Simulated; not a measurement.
# Ag6PtGa3, PBE: a self-consistent calculation at fixed positions

Program: an electronic-structure code (development build), plane waves with its own PAW datasets. The cell is a stack of two films. It was generated, and needn't be a real material.

## Input

Lengths are in Å, energies in eV and positions fractional. Keys for the starting density, mixing and convergence are left out.

```yaml
crystal:
  lattice:
    - [3.45913, 0.005537, 0.025274]
    - [0.005537, 3.427195, 0.006731]
    - [0.095313, 0.025384, 12.947745]
  atoms:
    - { symbol: Ag, position: [0.603843, 0.575683, 0.265254] }
    - { symbol: Ag, position: [0.584773, 0.034701, 0.078613] }
    - { symbol: Ag, position: [0.139068, 0.076671, 0.261161] }
    - { symbol: Pt, position: [0.079169, 0.56193, 0.083194] }
    - { symbol: Ga, position: [0.65516, 0.428649, 0.431295] }
    - { symbol: Ga, position: [0.67511, 0.468635, 0.642836] }
    - { symbol: Ga, position: [0.671385, 0.439853, 0.83981] }
    - { symbol: Ag, position: [0.157222, 0.892373, 0.55446] }
    - { symbol: Ag, position: [0.144384, 0.882596, 0.735982] }
    - { symbol: Ag, position: [0.11096, 0.924673, 0.927933] }
kpoints:
  mp_grid: { grid: [5, 5, 2], shift: [0.0, 0.0, 0.5] }
magnetization:
  spin_polarized: false
scf:
  occupations: { method: fermi_dirac }
  lower_state_search: "off"
hamiltonian:
  pseudopotentials: { kind: paw }
  xc: pbe
basis:
  ecutwfc: 420
```

## Result

- Free energy: -69407.8547 eV per cell, -6940.7855 eV per atom (its zero depends on the PAW datasets)
- Energy extrapolated to zero smearing: -69407.8097 eV per cell
- Valence electrons: 171
- k-points at the start of the run: 25
- Spin: not polarised

Electrons near each atom are the smooth valence density's integral over a sphere (radii in Å: Ag 1.40, Pt 1.40, Ga 1.40). The spheres may overlap, only waves up to 11 Å⁻¹ are summed, and the values aren't ionic charges.

| Atom | Electrons |
|---|---|
| Ag 1 | 18.76 |
| Ag 2 | 18.84 |
| Ag 3 | 18.58 |
| Pt 4 | 17.54 |
| Ga 5 | 12.13 |
| Ga 6 | 12.35 |
| Ga 7 | 12.18 |
| Ag 8 | 18.35 |
| Ag 9 | 18.55 |
| Ag 10 | 18.57 |

Long-wave Fourier components of the smooth valence density, as its integral over the cell times exp(-iG·r), in electrons:

| h k l | d, Å | Re | Im |
|---|---|---|---|
| 0 0 1 | 12.947 | 13.3 | -6.35 |
| 0 0 2 | 6.473 | -9.43 | -14.8 |
| 0 0 3 | 4.316 | 4.48 | 9.50 |
| 1 0 0 | 3.459 | 8.99 | -7.02 |
| 0 1 0 | 3.427 | 7.96 | 16.0 |
| 1 0 1 | 3.354 | 12.0 | 9.56 |
| 1 0 -1 | 3.329 | 0.03 | -15.9 |
| 0 1 1 | 3.316 | 0.21 | 7.72 |
| 0 1 -1 | 3.310 | 22.4 | -5.74 |
| 0 0 4 | 3.237 | 10.0 | -20.5 |
| 1 0 2 | 3.069 | -2.58 | -2.68 |
| 0 1 2 | 3.034 | 14.6 | -5.02 |
| 1 0 -2 | 3.032 | 10.2 | 1.19 |
| 0 1 -2 | 3.024 | 0.01 | 7.64 |

This state isn't known to be the ground state.
